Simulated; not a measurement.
# Sb8Te6, r2SCAN: a self-consistent calculation at fixed positions

Program: an electronic-structure code (development build), plane waves with its own PAW datasets. The cell is a slab in vacuum. It was generated, and needn't be a real material.

## Input

Lengths are in Å, energies in eV and positions fractional. Keys for the starting density, mixing and convergence are left out.

```yaml
crystal:
  lattice:
    - [4.188584, 0.0, 0.0]
    - [1.982179, -3.605307, 0.0]
    - [0.0, 0.0, 42.31302421]
  atoms:
    - { symbol: Sb, position: [0.708116, 0.611883, 0.29420449] }
    - { symbol: Sb, position: [0.301253, 0.333389, 0.2358476] }
    - { symbol: Sb, position: [0.094169, 0.918253, 0.32514779] }
    - { symbol: Sb, position: [0.995193, 0.935262, 0.20088377] }
    - { symbol: Sb, position: [0.746177, 0.617757, 0.42787833] }
    - { symbol: Sb, position: [0.380508, 0.872593, 0.74805803] }
    - { symbol: Sb, position: [0.553037, 0.223621, 0.51898257] }
    - { symbol: Sb, position: [0.667641, 0.186447, 0.65689581] }
    - { symbol: Te, position: [0.422381, 0.251623, 0.38360105] }
    - { symbol: Te, position: [0.821283, 0.203086, 0.79911623] }
    - { symbol: Te, position: [0.147269, 0.909797, 0.46537632] }
    - { symbol: Te, position: [0.068431, 0.54655, 0.70619487] }
    - { symbol: Te, position: [0.916566, 0.567873, 0.55499093] }
    - { symbol: Te, position: [0.29119, 0.865059, 0.61342378] }
kpoints:
  mp_grid: { grid: [5, 5, 1], shift: [0.0, 0.5, 0.0] }
magnetization:
  spin_polarized: false
scf:
  occupations: { method: gaussian, width: 0.0496 }
  lower_state_search: "off"
hamiltonian:
  pseudopotentials: { kind: paw }
  xc: r2scan
efield:
  axis: 3
  dipole_correction: true
basis:
  ecutwfc: 500
```

## Result

- Free energy: -93960.2027 eV per cell, -6711.4431 eV per atom (its zero depends on the PAW datasets)
- Energy extrapolated to zero smearing: -93960.2004 eV per cell
- Valence electrons: 216
- k-points at the start of the run: 13
- Spin: not polarised

Electrons near each atom are the smooth valence density's integral over a sphere (radii in Å: Sb 1.40, Te 1.40). The spheres may overlap, only waves up to 11 Å⁻¹ are summed, and the values aren't ionic charges.

| Atom | Electrons |
|---|---|
| Sb 1 | 13.21 |
| Sb 2 | 13.12 |
| Sb 3 | 13.18 |
| Sb 4 | 13.11 |
| Sb 5 | 13.05 |
| Sb 6 | 12.91 |
| Sb 7 | 13.03 |
| Sb 8 | 12.92 |
| Te 9 | 14.07 |
| Te 10 | 13.94 |
| Te 11 | 14.20 |
| Te 12 | 14.15 |
| Te 13 | 14.13 |
| Te 14 | 14.05 |

Long-wave Fourier components of the smooth valence density, as the integral over the cell of the density times exp(-iG·r), in electrons:

| h k l | d, Å | Re | Im |
|---|---|---|---|
| 0 0 1 | 42.313 | -95.7 | -1.90 |
| 0 0 2 | 21.157 | -40.8 | 0.36 |
| 0 0 3 | 14.104 | 3.99 | -1.68 |
| 0 0 4 | 10.578 | 28.5 | 5.08 |
| 0 0 5 | 8.463 | 12.2 | -2.12 |
| 0 0 6 | 7.052 | -5.36 | -1.48 |
| 0 0 7 | 6.045 | -11.6 | -2.28 |
| 0 0 8 | 5.289 | -19.0 | -1.31 |
| 0 0 9 | 4.701 | 15.5 | 19.6 |
| 0 0 10 | 4.231 | 14.4 | -23.1 |
| 0 0 11 | 3.847 | 6.11 | -2.64 |
| 1 0 0 | 3.670 | 8.80 | -3.42 |
| 1 0 1 | 3.657 | -1.54 | -2.61 |
| 1 0 -1 | 3.657 | 11.6 | 5.09 |

This state isn't known to be the ground state.
